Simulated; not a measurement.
# Co4Ga2, a composed functional: a self-consistent calculation at fixed positions

Program: an electronic-structure code (development build), plane waves with its own PAW datasets. The cell is a known structure type with other elements put in, then strained and with its atoms displaced. It was generated, and needn't be a real material.

## Input

Lengths are in Å, energies in eV and positions fractional. Keys for the starting density, mixing and convergence are left out.

```yaml
crystal:
  lattice:
    - [-2.77205, 2.873372, 2.394474]
    - [2.650734, -2.922985, 2.308246]
    - [2.818334, 2.969269, -2.454139]
  atoms:
    - { symbol: Co, position: [0.382519, 0.375743, 0.292613] }
    - { symbol: Co, position: [0.570524, 0.97001, 0.039271] }
    - { symbol: Co, position: [0.068019, 0.037633, 0.635695] }
    - { symbol: Co, position: [0.933646, 0.620882, 0.008539] }
    - { symbol: Ga, position: [0.966167, 0.481509, 0.432614] }
    - { symbol: Ga, position: [0.521453, 0.00072, 0.516856] }
kpoints:
  mp_grid: { grid: [5, 5, 5], shift: [0.5, 0.5, 0.0] }
magnetization:
  spin_polarized: false
scf:
  occupations: { method: fermi_dirac, width: 0.0769 }
  lower_state_search: "off"
hamiltonian:
  pseudopotentials: { kind: paw }
  xc: { exchange: r2scan, correlation: pbe }
basis:
  ecutwfc: 500
```

## Result

- Free energy: -28098.3640 eV per cell, -4683.0607 eV per atom (its zero depends on the PAW datasets)
- Energy extrapolated to zero smearing: -28098.2485 eV per cell
- Valence electrons: 94
- k-points at the start of the run: 63
- Spin: not polarised

Electrons near each atom are the smooth valence density's integral over a sphere (radii in Å: Co 1.39, Ga 1.40). The spheres may overlap, only waves up to 11 Å⁻¹ are summed, and the values aren't ionic charges.

| Atom | Electrons |
|---|---|
| Co 1 | 16.72 |
| Co 2 | 17.06 |
| Co 3 | 16.77 |
| Co 4 | 16.68 |
| Ga 5 | 13.36 |
| Ga 6 | 12.84 |

Long-wave Fourier components of the smooth valence density, as its integral over the cell times exp(-iG·r), in electrons:

| h k l | d, Å | Re | Im |
|---|---|---|---|
| 0 0 1 | 4.021 | -4.97 | -10.5 |
| 1 -1 0 | 3.959 | -9.41 | -7.70 |
| 0 1 -1 | 3.697 | 2.31 | -4.20 |
| 1 0 -1 | 3.657 | -1.95 | -2.32 |
| 1 0 0 | 3.625 | 2.36 | 0.00 |
| 0 1 0 | 3.473 | 7.11 | -2.04 |
| 1 -1 1 | 2.921 | -6.96 | -0.29 |
| 1 -1 -1 | 2.732 | -10.6 | -5.50 |
| 1 1 -1 | 2.349 | -27.0 | -2.18 |
| 0 1 -2 | 2.312 | 5.37 | 41.1 |
| 2 -1 0 | 2.254 | 5.80 | -37.0 |
| 1 0 -2 | 2.252 | 3.29 | 19.7 |
| 1 -2 1 | 2.241 | -5.80 | 26.9 |
| 1 0 1 | 2.230 | -4.73 | 23.4 |

This state isn't known to be the ground state.
